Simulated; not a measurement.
# Sn2H8, HSE06: a self-consistent calculation at fixed positions

Program: an electronic-structure code (development build), plane waves with its own PAW datasets. The cell is strained, with displaced atoms. It was generated, and needn't be a real material.

## Input

Lengths are in Å, energies in eV and positions fractional. Keys for the starting density, mixing and convergence are left out.

```yaml
crystal:
  lattice:
    - [0.015622, 4.571595, 0.042117]
    - [4.620504, -2.270554, -0.140812]
    - [0.054151, 2.214534, -7.687547]
  atoms:
    - { symbol: Sn, position: [0.941246, 0.753763, 0.75374] }
    - { symbol: Sn, position: [0.070813, 0.255836, 0.260067] }
    - { symbol: H, position: [0.936704, 0.423517, 0.813236] }
    - { symbol: H, position: [0.324476, 0.084234, 0.69928] }
    - { symbol: H, position: [0.027683, 0.499819, 0.185357] }
    - { symbol: H, position: [0.681934, 0.941751, 0.319116] }
    - { symbol: H, position: [0.758025, 0.662661, 0.595099] }
    - { symbol: H, position: [0.6769, 0.857984, 0.928202] }
    - { symbol: H, position: [0.268982, 0.407076, 0.446417] }
    - { symbol: H, position: [0.273161, 0.147639, 0.07542] }
kpoints:
  mp_grid: { grid: [3, 2, 1], shift: [0, 0, 0] }
magnetization:
  spin_polarized: false
scf:
  occupations: { method: fermi_dirac, width: 0.1489 }
hamiltonian:
  pseudopotentials: { kind: paw }
  xc: hse06
basis:
  ecutwfc: 420
```

## Result

The hybrid ran on the mesh above. Its free energy and density were then corrected to a 5×4×3 mesh, by adding the change that a PBE run showed between the two meshes.

- Free energy: -12180.5359 eV per cell, -1218.0536 eV per atom (its zero depends on the PAW datasets)
- Valence electrons: 36
- k-points at the start of the run: 4
- Spin: not polarised

Electrons near each atom are the smooth valence density's integral over a sphere (radii in Å: Sn 1.40, H 0.66). The spheres may overlap, only waves up to 11 Å⁻¹ are summed, and the values aren't ionic charges.

| Atom | Electrons |
|---|---|
| Sn 1 | 12.49 |
| Sn 2 | 12.59 |
| H 3 | 0.62 |
| H 4 | 0.61 |
| H 5 | 0.75 |
| H 6 | 0.63 |
| H 7 | 0.70 |
| H 8 | 0.63 |
| H 9 | 0.59 |
| H 10 | 0.66 |

Long-wave Fourier components of the smooth valence density, as its integral over the cell times exp(-iG·r), in electrons:

| h k l | d, Å | Re | Im |
|---|---|---|---|
| 0 0 1 | 7.704 | -0.41 | 0.26 |
| 0 1 0 | 4.627 | -0.30 | -0.28 |
| 0 1 1 | 4.024 | -19.3 | 1.21 |
| 1 -1 0 | 3.981 | 8.26 | 0.49 |
| 1 0 0 | 3.974 | 18.5 | -0.52 |
| 1 0 1 | 3.969 | -8.17 | 0.49 |
| 1 -1 1 | 3.921 | 18.5 | -0.77 |
| 0 1 -1 | 3.912 | 20.5 | -0.09 |
| 0 0 2 | 3.852 | -19.8 | 1.53 |
| 1 -1 -1 | 3.247 | -18.2 | -0.80 |
| 1 0 -1 | 3.213 | 7.36 | 0.17 |
| 1 0 2 | 3.205 | -17.4 | 1.23 |
| 1 -1 2 | 3.151 | -7.73 | 0.56 |
| 0 1 2 | 3.008 | 0.43 | 0.33 |

This state isn't known to be the ground state.
